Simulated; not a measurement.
# GaNb4S8, revPBE: a self-consistent calculation at fixed positions

Program: an electronic-structure code (development build), plane waves with its own PAW datasets. The cell is strained, with displaced atoms. It was generated, and needn't be a real material.

## Input

Lengths are in Å, energies in eV and positions fractional. Keys for the starting density, mixing and convergence are left out.

```yaml
crystal:
  lattice:
    - [0.012477, 5.174319, 5.165085]
    - [5.050744, -0.043386, 5.220948]
    - [4.931207, 5.110645, 0.076151]
  atoms:
    - { symbol: Ga, position: [0.029256, 0.981815, 0.009061] }
    - { symbol: Nb, position: [0.623346, 0.597118, 0.579039] }
    - { symbol: Nb, position: [0.151745, 0.586149, 0.620026] }
    - { symbol: Nb, position: [0.627331, 0.575878, 0.214671] }
    - { symbol: Nb, position: [0.60855, 0.180797, 0.570397] }
    - { symbol: S, position: [0.395901, 0.366154, 0.315553] }
    - { symbol: S, position: [0.894018, 0.351251, 0.369028] }
    - { symbol: S, position: [0.395972, 0.354546, 0.878838] }
    - { symbol: S, position: [0.371738, 0.912789, 0.357507] }
    - { symbol: S, position: [0.788783, 0.92239, 0.833403] }
    - { symbol: S, position: [0.445638, 0.890212, 0.847495] }
    - { symbol: S, position: [0.862691, 0.896299, 0.370654] }
    - { symbol: S, position: [0.832061, 0.391719, 0.891153] }
kpoints:
  mp_grid: { grid: [3, 3, 3], shift: [0.5, 0.5, 0.5] }
magnetization:
  spin_polarized: false
scf:
  occupations: { method: fermi_dirac }
  lower_state_search: "off"
hamiltonian:
  pseudopotentials: { kind: paw }
  xc: revpbe
basis:
  ecutwfc: 420
```

## Result

- Free energy: -29260.6376 eV per cell, -2250.8183 eV per atom (its zero depends on the PAW datasets)
- Energy extrapolated to zero smearing: -29260.5125 eV per cell
- Valence electrons: 113
- k-points at the start of the run: 14
- Spin: not polarised

Electrons near each atom are the smooth valence density's integral over a sphere (radii in Å: Ga 1.40, Nb 1.40, S 1.32). The spheres may overlap, only waves up to 11 Å⁻¹ are summed, and the values aren't ionic charges.

| Atom | Electrons |
|---|---|
| Ga 1 | 12.05 |
| Nb 2 | 11.43 |
| Nb 3 | 11.00 |
| Nb 4 | 11.67 |
| Nb 5 | 11.79 |
| S 6 | 5.40 |
| S 7 | 5.75 |
| S 8 | 5.41 |
| S 9 | 5.28 |
| S 10 | 5.39 |
| S 11 | 5.38 |
| S 12 | 5.56 |
| S 13 | 5.37 |

Long-wave Fourier components of the smooth valence density, as the integral over the cell of the density times exp(-iG·r), in electrons:

| h k l | d, Å | Re | Im |
|---|---|---|---|
| 0 1 0 | 5.974 | -8.34 | 4.45 |
| 1 1 1 | 5.905 | -9.71 | -14.6 |
| 1 0 0 | 5.885 | -11.1 | 15.6 |
| 0 0 1 | 5.787 | -12.1 | 5.04 |
| 1 0 1 | 5.163 | 17.6 | -4.26 |
| 1 1 0 | 5.154 | 14.8 | 0.03 |
| 0 1 1 | 4.983 | 16.5 | 1.61 |
| 2 1 1 | 3.655 | 12.6 | -7.52 |
| 0 1 -1 | 3.640 | 13.6 | -0.83 |
| 1 2 1 | 3.630 | 11.2 | -1.47 |
| 1 -1 0 | 3.624 | 9.73 | -5.44 |
| 1 1 2 | 3.548 | 15.2 | -1.53 |
| 1 0 -1 | 3.536 | 10.4 | -5.13 |
| 1 -1 1 | 3.125 | 10.5 | -12.9 |

This state isn't known to be the ground state.
